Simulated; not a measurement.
# Ge2Ca2Au2, r2SCAN: a self-consistent calculation at fixed positions

Program: an electronic-structure code (development build), plane waves with its own PAW datasets. The cell is a known structure type with other elements put in, at an estimated volume. It was generated, and needn't be a real material.

## Input

Lengths are in Å, energies in eV and positions fractional. Keys for the starting density, mixing and convergence are left out.

```yaml
crystal:
  lattice:
    - [4.465045, 0.0, 0.0]
    - [-2.232522, 3.866846, 0.0]
    - [0.0, 0.0, 7.256067]
  atoms:
    - { symbol: Ge, position: [0.3333, 0.6667, 0.2886] }
    - { symbol: Ge, position: [0.6666, 0.3333, 0.7886] }
    - { symbol: Ca, position: [0.0, 0.0, 0.9941] }
    - { symbol: Ca, position: [0.0, 0.0, 0.4941] }
    - { symbol: Au, position: [0.3333, 0.6667, 0.7] }
    - { symbol: Au, position: [0.6666, 0.3333, 0.2] }
kpoints:
  mp_grid: { grid: [5, 5, 3], shift: [0.0, 0.0, 0.0] }
magnetization:
  spin_polarized: false
scf:
  occupations: { method: fermi_dirac }
  lower_state_search: "off"
hamiltonian:
  pseudopotentials: { kind: paw }
  xc: r2scan
basis:
  ecutwfc: 500
```

## Result

- Free energy: -38580.3151 eV per cell, -6430.0525 eV per atom (its zero depends on the PAW datasets)
- Energy extrapolated to zero smearing: -38580.2705 eV per cell
- Valence electrons: 86
- k-points at the start of the run: 24
- Spin: not polarised

Electrons near each atom are the smooth valence density's integral over a sphere (radii in Å: Ge 1.40, Ca 1.40, Au 1.40). The spheres may overlap, only waves up to 11 Å⁻¹ are summed, and the values aren't ionic charges.

| Atom | Electrons |
|---|---|
| Ge 1 | 12.99 |
| Ge 2 | 12.99 |
| Ca 3 | 8.49 |
| Ca 4 | 8.49 |
| Au 5 | 18.01 |
| Au 6 | 18.01 |

Long-wave Fourier components of the smooth valence density, as the integral over the cell of the density times exp(-iG·r), in electrons:

| h k l | d, Å | Re | Im |
|---|---|---|---|
| 0 1 0 | 3.867 | -11.6 | 0.00 |
| 1 -1 0 | 3.867 | -11.6 | -0.01 |
| 1 0 0 | 3.867 | -11.6 | -0.01 |
| 0 0 2 | 3.628 | -27.9 | -5.02 |
| 0 1 1 | 3.413 | -3.98 | -11.3 |
| 0 1 -1 | 3.413 | 3.98 | -11.3 |
| 1 -1 1 | 3.413 | -3.98 | -11.3 |
| 1 -1 -1 | 3.413 | 3.99 | -11.3 |
| 1 0 1 | 3.413 | 3.98 | 11.3 |
| 1 0 -1 | 3.413 | -3.99 | 11.3 |
| 0 1 2 | 2.646 | 26.2 | 2.61 |
| 0 1 -2 | 2.646 | 26.2 | -2.61 |
| 1 0 2 | 2.646 | 26.2 | 2.61 |
| 1 0 -2 | 2.646 | 26.2 | -2.60 |

This state isn't known to be the ground state.
